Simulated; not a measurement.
# Ge2YZn2, a composed functional: a self-consistent calculation at fixed positions

Program: an electronic-structure code (development build), plane waves with its own PAW datasets. The cell is a known structure type with other elements put in, then strained and with its atoms displaced. It was generated, and needn't be a real material.

## Input

Lengths are in Å, energies in eV and positions fractional. Keys for the starting density, mixing and convergence are left out.

```yaml
crystal:
  lattice:
    - [0.021315, 4.242227, 0.028688]
    - [4.380304, 0.021315, 0.018737]
    - [2.176665, 2.094804, -5.523229]
  atoms:
    - { symbol: Ge, position: [0.372871, 0.386737, 0.228915] }
    - { symbol: Ge, position: [0.613341, 0.612813, 0.766277] }
    - { symbol: "Y", position: [0.003651, 0.001161, 0.004159] }
    - { symbol: Zn, position: [0.74821, 0.275693, 0.501058] }
    - { symbol: Zn, position: [0.235759, 0.739697, 0.50002] }
kpoints:
  mp_grid: { grid: [5, 5, 3], shift: [0.0, 0.0, 0.5] }
magnetization:
  spin_polarized: false
scf:
  occupations: { method: fermi_dirac, width: 0.014 }
  lower_state_search: "off"
hamiltonian:
  pseudopotentials: { kind: paw }
  xc: { exchange: r2scan, correlation: pbesol }
basis:
  ecutwfc: 500
```

## Result

- Free energy: -19145.7091 eV per cell, -3829.1418 eV per atom (its zero depends on the PAW datasets)
- Energy extrapolated to zero smearing: -19145.7083 eV per cell
- Valence electrons: 63
- k-points at the start of the run: 38
- Spin: not polarised

Electrons near each atom are the smooth valence density's integral over a sphere (radii in Å: Ge 1.40, Y 1.40, Zn 1.40). The spheres may overlap, only waves up to 11 Å⁻¹ are summed, and the values aren't ionic charges.

| Atom | Electrons |
|---|---|
| Ge 1 | 13.08 |
| Ge 2 | 13.09 |
| Y 3 | 8.66 |
| Zn 4 | 11.26 |
| Zn 5 | 11.25 |

Long-wave Fourier components of the smooth valence density, as its integral over the cell times exp(-iG·r), in electrons:

| h k l | d, Å | Re | Im |
|---|---|---|---|
| 0 0 1 | 5.546 | -9.98 | -0.11 |
| 0 1 0 | 4.086 | -12.4 | 0.03 |
| 0 1 1 | 4.062 | -7.45 | -0.62 |
| 1 0 0 | 3.980 | -8.72 | -0.83 |
| 1 0 1 | 3.945 | -11.1 | -1.38 |
| 1 1 1 | 3.062 | 7.94 | 0.89 |
| 1 -1 0 | 3.032 | 7.77 | -0.95 |
| 0 1 -1 | 2.837 | 17.2 | -0.14 |
| 0 1 2 | 2.814 | 13.8 | 0.17 |
| 1 0 -1 | 2.806 | 15.3 | 0.30 |
| 0 0 2 | 2.773 | 2.71 | -0.91 |
| 1 0 2 | 2.769 | 15.5 | 0.42 |
| 1 1 0 | 2.699 | 22.1 | -0.02 |
| 1 -1 -1 | 2.665 | 21.4 | 1.69 |

This state isn't known to be the ground state.
